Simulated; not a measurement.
# HoH2, PBE: a self-consistent calculation at fixed positions

Program: an electronic-structure code (development build), plane waves with its own PAW datasets. The cell is a known structure type with other elements put in, at an estimated volume. It was generated, and needn't be a real material.

## Input

Lengths are in Å, energies in eV and positions fractional. Keys for the starting density, mixing and convergence are left out.

```yaml
crystal:
  lattice:
    - [0.0, 2.550122, 2.550122]
    - [2.550122, 0.0, 2.550122]
    - [2.550122, 2.550122, 0.0]
  atoms:
    - { symbol: Ho, position: [0.0, 0.0, 0.0] }
    - { symbol: H, position: [0.25, 0.25, 0.25] }
    - { symbol: H, position: [0.75, 0.75, 0.75] }
kpoints:
  mp_grid: { grid: [6, 6, 6], shift: [0.0, 0.0, 0.0] }
magnetization:
  spin_polarized: false
scf:
  occupations: { method: cold, width: 0.2617 }
  lower_state_search: "off"
hamiltonian:
  pseudopotentials: { kind: paw }
  xc: pbe
basis:
  ecutwfc: 420
```

## Result

- Free energy: -11350.0918 eV per cell, -3783.3639 eV per atom (its zero depends on the PAW datasets)
- Energy extrapolated to zero smearing: -11350.0515 eV per cell
- Valence electrons: 23
- k-points at the start of the run: 16
- Spin: not polarised

Electrons near each atom are the smooth valence density's integral over a sphere (radii in Å: Ho 1.40, H 0.66). The spheres may overlap, only waves up to 11 Å⁻¹ are summed, and the values aren't ionic charges.

| Atom | Electrons |
|---|---|
| Ho 1 | 19.02 |
| H 2 | 0.71 |
| H 3 | 0.71 |

Long-wave Fourier components of the smooth valence density, as its integral over the cell times exp(-iG·r), in electrons:

| h k l | d, Å | Re | Im |
|---|---|---|---|
| 0 1 0 | 2.945 | 13.4 | 0.00 |
| 1 0 0 | 2.945 | 13.4 | 0.00 |
| 1 1 1 | 2.945 | 13.4 | 0.00 |
| 0 0 1 | 2.945 | 13.4 | 0.00 |
| 0 1 1 | 2.550 | 10.7 | 0.00 |
| 1 0 1 | 2.550 | 10.7 | 0.00 |
| 1 1 0 | 2.550 | 10.7 | 0.00 |
| 1 1 2 | 1.803 | 9.05 | 0.00 |
| 1 2 1 | 1.803 | 9.05 | 0.00 |
| 1 -1 0 | 1.803 | 9.05 | 0.00 |
| 2 1 1 | 1.803 | 9.05 | 0.00 |
| 0 1 -1 | 1.803 | 9.05 | 0.00 |
| 1 0 -1 | 1.803 | 9.05 | 0.00 |
| 0 1 2 | 1.538 | 6.30 | 0.00 |

This state isn't known to be the ground state.
